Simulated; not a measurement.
# Fe2C2O6, a composed functional: a self-consistent calculation at fixed positions

Program: an electronic-structure code (development build), plane waves with its own PAW datasets. The cell matches entry 9015828 of the Crystallography Open Database, at 1.039 times its volume per atom.

## Input

Lengths are in Å, energies in eV and positions fractional. Keys for the starting density, mixing and convergence are left out.

```yaml
crystal:
  lattice:
    - [2.28801278, 1.32098048, 4.54328034]
    - [-2.28801278, 1.32098048, 4.54328034]
    - [0.0, -2.64197109, 4.54328034]
  atoms:
    - { symbol: Fe, position: [0.0, 0.0, 0.0] }
    - { symbol: Fe, position: [0.5, 0.5, 0.5] }
    - { symbol: C, position: [0.25, 0.25, 0.25] }
    - { symbol: C, position: [0.75, 0.75, 0.75] }
    - { symbol: O, position: [0.528, 0.972, 0.25] }
    - { symbol: O, position: [0.25, 0.528, 0.972] }
    - { symbol: O, position: [0.972, 0.25, 0.528] }
    - { symbol: O, position: [0.472, 0.028, 0.75] }
    - { symbol: O, position: [0.75, 0.472, 0.028] }
    - { symbol: O, position: [0.028, 0.75, 0.472] }
kpoints:
  mp_grid: { grid: [5, 5, 5], shift: [0.0, 0.0, 0.0] }
magnetization:
  spin_polarized: false
scf:
  occupations: { method: methfessel_paxton, width: 0.129 }
  lower_state_search: "off"
hamiltonian:
  pseudopotentials: { kind: paw }
  xc: { exchange: { rpbe: 0.64, pbe: 0.36 }, correlation: lyp }
basis:
  ecutwfc: 420
```

## Result

- Free energy: -12882.9481 eV per cell, -1288.2948 eV per atom (its zero depends on the PAW datasets)
- Energy extrapolated to zero smearing: -12882.9481 eV per cell
- Valence electrons: 76
- k-points at the start of the run: 19
- Spin: not polarised

Electrons near each atom are the smooth valence density's integral over a sphere (radii in Å: Fe 1.40, C 1.06, O 0.95). The spheres may overlap, only waves up to 11 Å⁻¹ are summed, and the values aren't ionic charges.

| Atom | Electrons |
|---|---|
| Fe 1 | 16.12 |
| Fe 2 | 16.12 |
| C 3 | 6.14 |
| C 4 | 6.14 |
| O 5 | 6.04 |
| O 6 | 6.04 |
| O 7 | 6.04 |
| O 8 | 6.04 |
| O 9 | 6.04 |
| O 10 | 6.04 |

Long-wave Fourier components of the smooth valence density, as its integral over the cell times exp(-iG·r), in electrons:

| h k l | d, Å | Re | Im |
|---|---|---|---|
| 1 1 0 | 3.426 | 13.6 | 0.00 |
| 1 0 1 | 3.426 | 13.6 | 0.00 |
| 0 1 1 | 3.426 | 13.6 | 0.00 |
| 1 1 2 | 2.584 | 29.4 | 0.00 |
| 1 2 1 | 2.584 | 29.4 | 0.00 |
| 2 1 1 | 2.584 | 29.4 | 0.00 |
| 0 1 -1 | 2.288 | 12.7 | 0.00 |
| 1 0 -1 | 2.288 | 12.7 | 0.00 |
| 1 -1 0 | 2.288 | 12.7 | 0.00 |
| 2 2 2 | 2.272 | -5.11 | 0.00 |
| 0 1 2 | 2.043 | -14.5 | 0.00 |
| 0 2 1 | 2.043 | 14.5 | 0.00 |
| 1 0 2 | 2.043 | 14.5 | 0.00 |
| 1 2 0 | 2.043 | -14.5 | 0.00 |

This state isn't known to be the ground state.
